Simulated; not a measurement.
# As2Mn2Yb, LDA: a self-consistent calculation at fixed positions

Program: an electronic-structure code (development build), plane waves with its own PAW datasets. The cell is strained, with displaced atoms. It was generated, and needn't be a real material.

## Input

Lengths are in Å, energies in eV and positions fractional. Keys for the starting density, mixing and convergence are left out.

```yaml
crystal:
  lattice:
    - [2.071707, 3.602052, -0.047842]
    - [-2.26307, 3.712535, -0.009116]
    - [-0.063816, -0.054191, 7.252076]
  atoms:
    - { symbol: As, position: [0.355435, 0.308753, 0.260845] }
    - { symbol: As, position: [0.640269, 0.695766, 0.756675] }
    - { symbol: Mn, position: [0.324517, 0.331385, 0.59814] }
    - { symbol: Mn, position: [0.679614, 0.631933, 0.381718] }
    - { symbol: Yb, position: [0.980192, 0.024395, 0.983221] }
kpoints:
  mp_grid: { grid: [5, 5, 3], shift: [0.5, 0.5, 0.5] }
magnetization:
  spin_polarized: false
scf:
  occupations: { method: fermi_dirac, width: 0.0115 }
  lower_state_search: "off"
hamiltonian:
  pseudopotentials: { kind: paw }
  xc: lda
basis:
  ecutwfc: 420
```

## Result

- Free energy: -30789.1488 eV per cell, -6157.8298 eV per atom (its zero depends on the PAW datasets)
- Energy extrapolated to zero smearing: -30789.1456 eV per cell
- Valence electrons: 84
- k-points at the start of the run: 38
- Spin: not polarised

Electrons near each atom are the smooth valence density's integral over a sphere (radii in Å: As 1.40, Mn 1.40, Yb 1.40). The spheres may overlap, only waves up to 11 Å⁻¹ are summed, and the values aren't ionic charges.

| Atom | Electrons |
|---|---|
| As 1 | 14.12 |
| As 2 | 14.06 |
| Mn 3 | 14.18 |
| Mn 4 | 14.18 |
| Yb 5 | 21.98 |

Long-wave Fourier components of the smooth valence density, as its integral over the cell times exp(-iG·r), in electrons:

| h k l | d, Å | Re | Im |
|---|---|---|---|
| 0 0 1 | 7.250 | -0.09 | 0.98 |
| 0 1 0 | 3.813 | -3.41 | -4.31 |
| 1 1 0 | 3.653 | -4.18 | -1.64 |
| 1 0 0 | 3.643 | -6.19 | 2.22 |
| 0 0 2 | 3.625 | 0.18 | 6.91 |
| 0 1 1 | 3.385 | 18.4 | 4.41 |
| 0 1 -1 | 3.364 | 36.0 | -3.71 |
| 1 0 -1 | 3.286 | 29.1 | 1.87 |
| 1 1 -1 | 3.284 | 19.1 | -2.53 |
| 1 1 1 | 3.242 | 31.2 | -0.41 |
| 1 0 1 | 3.225 | 20.0 | 5.59 |
| 0 1 2 | 2.638 | 5.03 | -4.17 |
| 0 1 -2 | 2.617 | 32.6 | -4.92 |
| 1 0 -2 | 2.600 | 40.4 | -2.01 |

This state isn't known to be the ground state.
